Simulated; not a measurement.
# Au2Sb4Ce2, PBE: a self-consistent calculation at fixed positions

Program: an electronic-structure code (development build), plane waves with its own PAW datasets. The cell is a known structure type with other elements put in, at an estimated volume. It was generated, and needn't be a real material.

## Input

Lengths are in Å, energies in eV and positions fractional. Keys for the starting density, mixing and convergence are left out.

```yaml
crystal:
  lattice:
    - [4.442294, 0.0, 0.0]
    - [0.0, 4.442294, 0.0]
    - [0.0, 0.0, 10.44680193]
  atoms:
    - { symbol: Au, position: [0.75, 0.25, 0.0] }
    - { symbol: Au, position: [0.25, 0.75, 0.0] }
    - { symbol: Sb, position: [0.25, 0.25, 0.1694] }
    - { symbol: Sb, position: [0.75, 0.75, 0.8306] }
    - { symbol: Ce, position: [0.25, 0.25, 0.75315], spin: 1.0 }
    - { symbol: Ce, position: [0.75, 0.75, 0.24685], spin: -1.0 }
    - { symbol: Sb, position: [0.75, 0.25, 0.5] }
    - { symbol: Sb, position: [0.25, 0.75, 0.5] }
kpoints:
  mp_grid: { grid: [4, 4, 2], shift: [0.0, 0.0, 0.0] }
magnetization:
  spin_polarized: true
scf:
  occupations: { method: fermi_dirac }
hamiltonian:
  pseudopotentials: { kind: paw }
  xc: pbe
basis:
  ecutwfc: 420
```

## Result

- Free energy: -65393.5115 eV per cell, -8174.1889 eV per atom (its zero depends on the PAW datasets)
- Energy extrapolated to zero smearing: -65393.3238 eV per cell
- Valence electrons: 122
- k-points at the start of the run: 12
- Spin: collinear
- Total spin moment of the cell: about 0.0 μB

Electrons near each atom are the smooth valence density's integral over a sphere (radii in Å: Au 1.40, Sb 1.40, Ce 1.40). The spheres may overlap, only waves up to 11 Å⁻¹ are summed, and the values aren't ionic charges. The spin moments are the program's own, from other spheres that don't overlap.

| Atom | Electrons | Spin moment, μB |
|---|---|---|
| Au 1 | 17.89 | 0.00 |
| Au 2 | 17.89 | 0.00 |
| Sb 3 | 13.20 | 0.01 |
| Sb 4 | 13.20 | -0.01 |
| Ce 5 | 9.31 | 0.77 |
| Ce 6 | 9.31 | -0.77 |
| Sb 7 | 13.06 | 0.00 |
| Sb 8 | 13.06 | 0.00 |

Long-wave Fourier components of the smooth valence density, as its integral over the cell times exp(-iG·r), in electrons:

| h k l | d, Å | Re | Im |
|---|---|---|---|
| 0 0 1 | 10.447 | 22.1 | 0.00 |
| 0 0 2 | 5.223 | 26.7 | 0.00 |
| 0 1 1 | 4.088 | -5.51 | 0.00 |
| 0 1 -1 | 4.088 | 5.51 | 0.00 |
| 1 0 1 | 4.088 | -5.51 | 0.00 |
| 1 0 -1 | 4.088 | 5.51 | 0.00 |
| 0 0 3 | 3.482 | -14.0 | 0.00 |
| 0 1 2 | 3.384 | -16.0 | 0.00 |
| 0 1 -2 | 3.384 | 16.0 | 0.00 |
| 1 0 2 | 3.384 | -16.0 | 0.00 |
| 1 0 -2 | 3.384 | 16.0 | 0.00 |
| 1 1 0 | 3.141 | 14.7 | 0.00 |
| 1 -1 0 | 3.141 | -14.7 | 0.00 |
| 1 1 1 | 3.008 | -3.07 | 0.00 |

This state isn't known to be the ground state. An open f shell has many self-consistent states, and a run often ends in a higher one.
